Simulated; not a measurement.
# PbF3Cs, r2SCAN: a self-consistent calculation at fixed positions

Program: an electronic-structure code (development build), plane waves with its own PAW datasets. The cell matches entry 1525673 of the Crystallography Open Database, at 1.004 times its volume per atom.

## Input

Lengths are in Å, energies in eV and positions fractional. Keys for the starting density, mixing and convergence are left out.

```yaml
crystal:
  lattice:
    - [4.781981, 0.0, 0.0]
    - [0.0, 4.781981, 0.0]
    - [0.0, 0.0, 4.781981]
  atoms:
    - { symbol: Pb, position: [0.0, 0.0, 0.0] }
    - { symbol: F, position: [0.5, 0.0, 0.0] }
    - { symbol: F, position: [0.0, 0.5, 0.0] }
    - { symbol: F, position: [0.0, 0.0, 0.5] }
    - { symbol: Cs, position: [0.5, 0.5, 0.5] }
kpoints:
  mp_grid: { grid: [4, 4, 4], shift: [0.5, 0.5, 0.5] }
magnetization:
  spin_polarized: false
scf:
  occupations: { method: fermi_dirac }
  lower_state_search: "off"
hamiltonian:
  pseudopotentials: { kind: paw }
  xc: r2scan
basis:
  ecutwfc: 500
```

## Result

- Free energy: -20040.8185 eV per cell, -4008.1637 eV per atom (its zero depends on the PAW datasets)
- Energy extrapolated to zero smearing: -20040.8185 eV per cell
- Valence electrons: 44
- k-points at the start of the run: 4
- Spin: not polarised

Electrons near each atom are the smooth valence density's integral over a sphere (radii in Å: Pb 1.40, F 0.96, Cs 1.40). The spheres may overlap, only waves up to 11 Å⁻¹ are summed, and the values aren't ionic charges.

| Atom | Electrons |
|---|---|
| Pb 1 | 11.85 |
| F 2 | 6.71 |
| F 3 | 6.71 |
| F 4 | 6.71 |
| Cs 5 | 6.67 |

Long-wave Fourier components of the smooth valence density, as its integral over the cell times exp(-iG·r), in electrons:

| h k l | d, Å | Re | Im |
|---|---|---|---|
| 0 0 1 | 4.782 | 11.4 | 0.00 |
| 0 1 0 | 4.782 | 11.4 | 0.00 |
| 1 0 0 | 4.782 | 11.4 | 0.00 |
| 0 1 1 | 3.381 | 6.14 | 0.00 |
| 0 1 -1 | 3.381 | 6.14 | 0.00 |
| 1 0 1 | 3.381 | 6.14 | 0.00 |
| 1 0 -1 | 3.381 | 6.14 | 0.00 |
| 1 1 0 | 3.381 | 6.14 | 0.00 |
| 1 -1 0 | 3.381 | 6.14 | 0.00 |
| 1 1 1 | 2.761 | -11.5 | 0.00 |
| 1 1 -1 | 2.761 | -11.5 | 0.00 |
| 1 -1 1 | 2.761 | -11.5 | 0.00 |
| 1 -1 -1 | 2.761 | -11.5 | 0.00 |
| 0 0 2 | 2.391 | 21.6 | 0.00 |

This state isn't known to be the ground state.
